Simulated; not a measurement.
# Cu2FeSnS4, LDA +U: a self-consistent calculation at fixed positions

Program: an electronic-structure code (development build), plane waves with its own PAW datasets. The cell matches entry 9004745 of the Crystallography Open Database, at 0.989 times its volume per atom.

## Input

Lengths are in Å, energies in eV and positions fractional. Keys for the starting density, mixing and convergence are left out.

```yaml
crystal:
  lattice:
    - [0.0, 5.430161, 0.0]
    - [5.430161, 0.0, 0.0]
    - [2.71508, 2.71508, -5.343968]
  atoms:
    - { symbol: Cu, position: [0.75, 0.25, 0.5], spin: 1, spin_axis: [0.31999, 0.70776, -0.62983] }
    - { symbol: Cu, position: [0.25, 0.75, 0.5], spin: 1, spin_axis: [-0.45088, 0.09551, 0.88746] }
    - { symbol: Fe, position: [0.0, 0.0, 0.0], spin: 4, spin_axis: [0.31999, 0.70776, -0.62983] }
    - { symbol: Sn, position: [0.5, 0.5, 0.0] }
    - { symbol: S, position: [0.62593, 0.62593, 0.25976] }
    - { symbol: S, position: [0.37407, 0.88569, 0.74024] }
    - { symbol: S, position: [0.11431, 0.11431, 0.25976] }
    - { symbol: S, position: [0.88569, 0.37407, 0.74024] }
kpoints:
  mp_grid: { grid: [4, 4, 4], shift: [0.0, 0.0, 0.5] }
magnetization:
  noncollinear: true
  spin_orbit: false
scf:
  occupations: { method: fermi_dirac, width: 0.015 }
hamiltonian:
  pseudopotentials: { kind: paw }
  xc: lda
  hubbard:
    projectors: all-electron-ortho-atomic
    sites: [{ species: Cu, l: d, u_eff: 6.12 }]
basis:
  ecutwfc: 420
```

## Result

- Free energy: -26890.2753 eV per cell, -3361.2844 eV per atom (its zero depends on the PAW datasets)
- Energy extrapolated to zero smearing: -26890.2736 eV per cell
- Valence electrons: 92
- k-points at the start of the run: 64
- Spin: spinor wavefunctions
- Total spin moment of the cell: about (1.3, 2.9, -2.5) μB

Electrons near each atom are the smooth valence density's integral over a sphere (radii in Å: Cu 1.40, Fe 1.40, Sn 1.40, S 1.32). The spheres may overlap, only waves up to 11 Å⁻¹ are summed, and the values aren't ionic charges. The spin moments are the program's own, under a smooth weight round each atom that overlaps its neighbours', so an atom can show some of a neighbour's spin and they needn't add up to the total.

| Atom | Electrons | Spin moment (x, y, z), μB |
|---|---|---|
| Cu 1 | 18.80 | 0.02, 0.05, -0.04 |
| Cu 2 | 18.80 | 0.02, 0.05, -0.04 |
| Fe 3 | 15.52 | 0.96, 2.17, -1.88 |
| Sn 4 | 12.47 | 0.01, 0.01, -0.01 |
| S 5 | 5.44 | 0.04, 0.08, -0.07 |
| S 6 | 5.44 | 0.04, 0.08, -0.07 |
| S 7 | 5.44 | 0.04, 0.08, -0.07 |
| S 8 | 5.44 | 0.04, 0.08, -0.07 |

Eigenvalues of the Hubbard occupation matrices (spin and orbital together):

- Cu 1 3d: 0.98 0.98 0.98 0.98 0.99 0.99 0.99 0.99 0.99 0.99
- Cu 2 3d: 0.98 0.98 0.98 0.98 0.99 0.99 0.99 0.99 0.99 0.99

Long-wave Fourier components of the smooth valence density, as its integral over the cell times exp(-iG·r), in electrons:

| h k l | d, Å | Re | Im |
|---|---|---|---|
| 0 0 1 | 5.344 | -10.3 | 0.00 |
| 0 1 0 | 4.841 | 3.32 | 0.00 |
| 1 0 0 | 4.841 | 3.32 | 0.00 |
| 0 1 1 | 4.841 | 3.32 | 0.00 |
| 1 0 1 | 4.841 | 3.32 | 0.00 |
| 1 -1 0 | 3.840 | -9.70 | 0.00 |
| 1 1 1 | 3.840 | -9.70 | 0.00 |
| 1 1 0 | 3.118 | 49.6 | -11.1 |
| 1 -1 1 | 3.118 | 49.6 | -11.1 |
| 1 -1 -1 | 3.118 | 49.6 | 11.1 |
| 1 1 2 | 3.118 | 49.6 | 11.1 |
| 0 1 -1 | 2.979 | 3.00 | 0.00 |
| 1 0 -1 | 2.979 | 3.00 | 0.00 |
| 0 1 2 | 2.979 | 3.00 | 0.00 |

This state isn't known to be the ground state.
